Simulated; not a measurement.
# Pd2Ta, a composed functional: a self-consistent calculation at fixed positions

Program: an electronic-structure code (development build), plane waves with its own PAW datasets. The cell is strained, with displaced atoms. It was generated, and needn't be a real material.

## Input

Lengths are in Å, energies in eV and positions fractional. Keys for the starting density, mixing and convergence are left out.

```yaml
crystal:
  lattice:
    - [-0.015094, 0.024884, 3.733526]
    - [2.864773, -0.020782, -0.011533]
    - [1.409805, 4.197898, -1.844964]
  atoms:
    - { symbol: Pd, position: [0.319096, 0.641878, 0.677867] }
    - { symbol: Pd, position: [0.666357, 0.356871, 0.341208] }
    - { symbol: Ta, position: [0.011318, 0.90521, 0.036622] }
kpoints:
  mp_grid: { grid: [5, 7, 4], shift: [0.5, 0.5, 0.5] }
magnetization:
  spin_polarized: false
scf:
  occupations: { method: gaussian, width: 0.0187 }
  lower_state_search: "off"
hamiltonian:
  pseudopotentials: { kind: paw }
  xc: { exchange: pbe, correlation: pbe }
basis:
  ecutwfc: 420
```

## Result

- Free energy: -23878.8888 eV per cell, -7959.6296 eV per atom (its zero depends on the PAW datasets)
- Energy extrapolated to zero smearing: -23878.8887 eV per cell
- Valence electrons: 49
- k-points at the start of the run: 70
- Spin: not polarised

Electrons near each atom are the smooth valence density's integral over a sphere (radii in Å: Pd 1.40, Ta 1.40). The spheres may overlap, only waves up to 11 Å⁻¹ are summed, and the values aren't ionic charges.

| Atom | Electrons |
|---|---|
| Pd 1 | 17.60 |
| Pd 2 | 17.68 |
| Ta 3 | 11.35 |

Long-wave Fourier components of the smooth valence density, as the integral over the cell of the density times exp(-iG·r), in electrons:

| h k l | d, Å | Re | Im |
|---|---|---|---|
| 0 0 1 | 4.220 | -5.26 | -1.21 |
| 1 0 0 | 3.431 | -4.28 | -1.09 |
| 1 0 -1 | 3.398 | -6.45 | -0.27 |
| 0 1 0 | 2.724 | -8.68 | 3.20 |
| 0 1 1 | 2.701 | -2.63 | 2.48 |
| 1 -1 -1 | 2.281 | 21.4 | -0.05 |
| 1 1 0 | 2.264 | 20.8 | 2.99 |
| 1 0 1 | 2.261 | 21.6 | -1.54 |
| 1 0 -2 | 2.233 | 20.8 | 4.43 |
| 0 0 2 | 2.110 | -4.82 | -0.75 |
| 1 -1 0 | 2.023 | -3.30 | -2.43 |
| 0 1 -1 | 2.022 | 17.1 | 3.47 |
| 1 1 -1 | 1.998 | -2.08 | 1.84 |
| 0 1 2 | 1.993 | 17.8 | -1.21 |

This state isn't known to be the ground state.
